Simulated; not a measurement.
# HgLa, a composed functional: a self-consistent calculation at fixed positions

Program: an electronic-structure code (development build), plane waves with its own PAW datasets. The cell is a known structure type with other elements put in, at an estimated volume. It was generated, and needn't be a real material.

## Input

Lengths are in Å, energies in eV and positions fractional. Keys for the starting density, mixing and convergence are left out.

```yaml
crystal:
  lattice:
    - [3.797348, 0.0, 0.0]
    - [0.0, 3.797348, 0.0]
    - [0.0, 0.0, 3.797348]
  atoms:
    - { symbol: Hg, position: [0.0, 0.0, 0.0] }
    - { symbol: La, position: [0.5, 0.5, 0.5] }
kpoints:
  mp_grid: { grid: [5, 5, 5], shift: [0.0, 0.0, 0.0] }
magnetization:
  spin_polarized: false
scf:
  occupations: { method: fermi_dirac }
  lower_state_search: "off"
hamiltonian:
  pseudopotentials: { kind: paw }
  xc: { exchange: r2scan, correlation: pbesol }
basis:
  ecutwfc: 500
```

## Result

- Free energy: -20117.9044 eV per cell, -10058.9522 eV per atom (its zero depends on the PAW datasets)
- Energy extrapolated to zero smearing: -20117.8795 eV per cell
- Valence electrons: 31
- k-points at the start of the run: 10
- Spin: not polarised

Electrons near each atom are the smooth valence density's integral over a sphere (radii in Å: Hg 1.40, La 1.40). The spheres may overlap, only waves up to 11 Å⁻¹ are summed, and the values aren't ionic charges.

| Atom | Electrons |
|---|---|
| Hg 1 | 18.75 |
| La 2 | 8.23 |

Long-wave Fourier components of the smooth valence density, as its integral over the cell times exp(-iG·r), in electrons:

| h k l | d, Å | Re | Im |
|---|---|---|---|
| 0 0 1 | 3.797 | 9.25 | 0.00 |
| 0 1 0 | 3.797 | 9.25 | 0.00 |
| 1 0 0 | 3.797 | 9.25 | 0.00 |
| 0 1 1 | 2.685 | 14.5 | 0.00 |
| 0 1 -1 | 2.685 | 14.5 | 0.00 |
| 1 0 1 | 2.685 | 14.5 | 0.00 |
| 1 0 -1 | 2.685 | 14.5 | 0.00 |
| 1 1 0 | 2.685 | 14.5 | 0.00 |
| 1 -1 0 | 2.685 | 14.5 | 0.00 |
| 1 1 1 | 2.192 | 6.79 | 0.00 |
| 1 1 -1 | 2.192 | 6.79 | 0.00 |
| 1 -1 1 | 2.192 | 6.79 | 0.00 |
| 1 -1 -1 | 2.192 | 6.79 | 0.00 |
| 0 0 2 | 1.899 | 8.17 | 0.00 |

This state isn't known to be the ground state.
